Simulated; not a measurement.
# Bi2Cm2, a composed functional: a self-consistent calculation at fixed positions

Program: an electronic-structure code (development build), plane waves with its own PAW datasets. The cell is strained, with displaced atoms. It was generated, and needn't be a real material.

## Input

Lengths are in Å, energies in eV and positions fractional. Keys for the starting density, mixing and convergence are left out.

```yaml
crystal:
  lattice:
    - [-3.073851, 6.174608, 3.157584]
    - [3.192933, 0.007705, 3.261256]
    - [3.158489, 3.108548, 0.042149]
  atoms:
    - { symbol: Bi, position: [0.030223, 0.891577, 0.022695] }
    - { symbol: Bi, position: [0.49092, 0.468095, 0.100236] }
    - { symbol: Cm, position: [0.270513, 0.744067, 0.564782], spin: 7.0 }
    - { symbol: Cm, position: [0.757672, 0.329783, 0.485713], spin: 7.0 }
kpoints:
  mp_grid: { grid: [2, 3, 3], shift: [0, 0, 0] }
magnetization:
  spin_polarized: true
scf:
  occupations: { method: fermi_dirac }
hamiltonian:
  pseudopotentials: { kind: paw }
  xc:
    exchange: pbe
    correlation: pbe
    exx: { coeff: 0.325, omega: 0.125 }
basis:
  ecutwfc: 420
```

## Result

The hybrid ran on the mesh above. Its free energy and density were then corrected to a 3×5×5 mesh, by adding the change that a PBE run showed between the two meshes.

- Free energy: -57187.9060 eV per cell, -14296.9765 eV per atom (its zero depends on the PAW datasets)
- Valence electrons: 66
- k-points at the start of the run: 10
- Spin: collinear
- Total spin moment of the cell: about 14.1 μB

Electrons near each atom are the smooth valence density's integral over a sphere (radii in Å: Bi 1.40, Cm 1.40). The spheres may overlap, only waves up to 11 Å⁻¹ are summed, and the values aren't ionic charges. The spin moments are the program's own, from other spheres that don't overlap.

| Atom | Electrons | Spin moment, μB |
|---|---|---|
| Bi 1 | 13.28 | -0.07 |
| Bi 2 | 13.22 | -0.09 |
| Cm 3 | 15.41 | 6.70 |
| Cm 4 | 15.33 | 6.78 |

Long-wave Fourier components of the smooth valence density, as its integral over the cell times exp(-iG·r), in electrons:

| h k l | d, Å | Re | Im |
|---|---|---|---|
| 1 0 0 | 7.179 | -1.48 | -3.17 |
| 0 1 0 | 3.886 | -8.21 | 5.87 |
| 0 1 1 | 3.833 | -0.07 | 9.13 |
| 1 0 1 | 3.753 | 7.48 | 0.53 |
| 1 1 1 | 3.680 | -2.06 | 10.3 |
| 1 -1 0 | 3.667 | -5.64 | -11.9 |
| 0 0 1 | 3.616 | -4.35 | -3.55 |
| 2 0 0 | 3.589 | -3.68 | 1.50 |
| 1 1 0 | 3.213 | 34.6 | 0.02 |
| 1 -1 -1 | 3.145 | 32.5 | 4.25 |
| 2 0 1 | 3.096 | 31.8 | -14.3 |
| 2 1 1 | 2.906 | 1.27 | 3.08 |
| 1 0 -1 | 2.878 | -2.13 | -5.41 |
| 2 -1 0 | 2.871 | 2.43 | -5.63 |

This state isn't known to be the ground state. An open f shell has many self-consistent states, and a run often ends in a higher one.
